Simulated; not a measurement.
# Se4Lu, BLYP: a self-consistent calculation at fixed positions

Program: an electronic-structure code (development build), plane waves with its own PAW datasets. The cell is a known structure type with other elements put in, at an estimated volume. It was generated, and needn't be a real material.

## Input

Lengths are in Å, energies in eV and positions fractional. Keys for the starting density, mixing and convergence are left out.

```yaml
crystal:
  lattice:
    - [0.0, 0.0, 4.44215]
    - [3.562608, -3.562608, 2.221075]
    - [3.562608, 3.562608, -2.221075]
  atoms:
    - { symbol: Se, position: [0.4, 0.8, 0.6] }
    - { symbol: Se, position: [0.2, 0.4, 0.8] }
    - { symbol: Se, position: [0.6, 0.2, 0.4] }
    - { symbol: Se, position: [0.8, 0.6, 0.2] }
    - { symbol: Lu, position: [0.0, 0.0, 0.0] }
kpoints:
  mp_grid: { grid: [5, 4, 4], shift: [0.5, 0.0, 0.0] }
magnetization:
  spin_polarized: false
scf:
  occupations: { method: fermi_dirac, width: 0.0258 }
  lower_state_search: "off"
hamiltonian:
  pseudopotentials: { kind: paw }
  xc: blyp
basis:
  ecutwfc: 420
```

## Result

- Free energy: -36677.5555 eV per cell, -7335.5111 eV per atom (its zero depends on the PAW datasets)
- Energy extrapolated to zero smearing: -36677.5532 eV per cell
- Valence electrons: 89
- k-points at the start of the run: 42
- Spin: not polarised

Electrons near each atom are the smooth valence density's integral over a sphere (radii in Å: Se 1.40, Lu 1.40). The spheres may overlap, only waves up to 11 Å⁻¹ are summed, and the values aren't ionic charges.

| Atom | Electrons |
|---|---|
| Se 1 | 14.86 |
| Se 2 | 14.87 |
| Se 3 | 14.86 |
| Se 4 | 14.87 |
| Lu 5 | 22.73 |

Long-wave Fourier components of the smooth valence density, as its integral over the cell times exp(-iG·r), in electrons:

| h k l | d, Å | Re | Im |
|---|---|---|---|
| 0 0 1 | 5.038 | 7.49 | 0.00 |
| 0 1 0 | 5.038 | 7.48 | 0.00 |
| 1 1 -1 | 3.770 | 6.82 | 0.00 |
| 1 0 0 | 3.770 | 6.83 | 0.00 |
| 1 0 -1 | 3.770 | 6.83 | 0.00 |
| 1 1 0 | 3.770 | 6.82 | 0.00 |
| 0 1 -1 | 3.563 | 6.65 | 0.00 |
| 0 1 1 | 3.563 | 6.65 | 0.00 |
| 1 0 1 | 2.589 | 54.7 | 0.00 |
| 1 0 -2 | 2.589 | 5.75 | 0.00 |
| 1 1 1 | 2.589 | 5.75 | 0.00 |
| 1 1 -2 | 2.589 | 54.7 | 0.00 |
| 1 2 -1 | 2.589 | 5.75 | 0.00 |
| 1 -1 0 | 2.589 | 5.75 | 0.00 |

This state isn't known to be the ground state.
